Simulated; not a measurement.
# KNbO3, BLYP: a self-consistent calculation at fixed positions

Program: an electronic-structure code (development build), plane waves with its own PAW datasets. The cell is strained, with displaced atoms. It was generated, and needn't be a real material.

## Input

Lengths are in Å, energies in eV and positions fractional. Keys for the starting density, mixing and convergence are left out.

```yaml
crystal:
  lattice:
    - [4.012952, -0.07494, -0.097059]
    - [-0.073875, 3.991281, 0.118365]
    - [-0.1034, 0.119343, 3.947866]
  atoms:
    - { symbol: K, position: [0.851075, 0.005202, 0.886853] }
    - { symbol: Nb, position: [0.384019, 0.514861, 0.400101] }
    - { symbol: O, position: [0.363604, 0.995552, 0.390903] }
    - { symbol: O, position: [0.389484, 0.471031, 0.911542] }
    - { symbol: O, position: [0.876783, 0.510842, 0.408899] }
kpoints:
  mp_grid: { grid: [5, 5, 5], shift: [0.0, 0.0, 0.5] }
magnetization:
  spin_polarized: false
scf:
  occupations: { method: fermi_dirac }
  lower_state_search: "off"
hamiltonian:
  pseudopotentials: { kind: paw }
  xc: blyp
basis:
  ecutwfc: 420
```

## Result

- Free energy: -7822.1249 eV per cell, -1564.4250 eV per atom (its zero depends on the PAW datasets)
- Energy extrapolated to zero smearing: -7822.1249 eV per cell
- Valence electrons: 40
- k-points at the start of the run: 63
- Spin: not polarised

Electrons near each atom are the smooth valence density's integral over a sphere (radii in Å: K 1.40, Nb 1.40, O 0.95). The spheres may overlap, only waves up to 11 Å⁻¹ are summed, and the values aren't ionic charges.

| Atom | Electrons |
|---|---|
| K 1 | 7.96 |
| Nb 2 | 11.97 |
| O 3 | 5.78 |
| O 4 | 5.79 |
| O 5 | 5.77 |

Long-wave Fourier components of the smooth valence density, as the integral over the cell of the density times exp(-iG·r), in electrons:

| h k l | d, Å | Re | Im |
|---|---|---|---|
| 1 0 0 | 4.007 | -6.27 | -4.18 |
| 0 1 0 | 3.984 | -7.23 | 0.16 |
| 0 0 1 | 3.939 | -6.01 | -4.20 |
| 0 1 1 | 2.887 | 6.50 | 2.53 |
| 1 0 -1 | 2.880 | 6.66 | 0.96 |
| 1 -1 0 | 2.876 | 4.96 | 4.25 |
| 1 1 0 | 2.777 | 4.57 | 4.45 |
| 1 0 1 | 2.743 | -1.25 | 6.52 |
| 0 1 -1 | 2.723 | 3.92 | -5.45 |
| 1 -1 -1 | 2.413 | 10.2 | 1.43 |
| 1 1 1 | 2.277 | -0.06 | 9.80 |
| 1 1 -1 | 2.262 | 9.34 | 2.99 |
| 1 -1 1 | 2.242 | 1.52 | 9.13 |
| 2 0 0 | 2.004 | -0.27 | 15.7 |

This state isn't known to be the ground state.
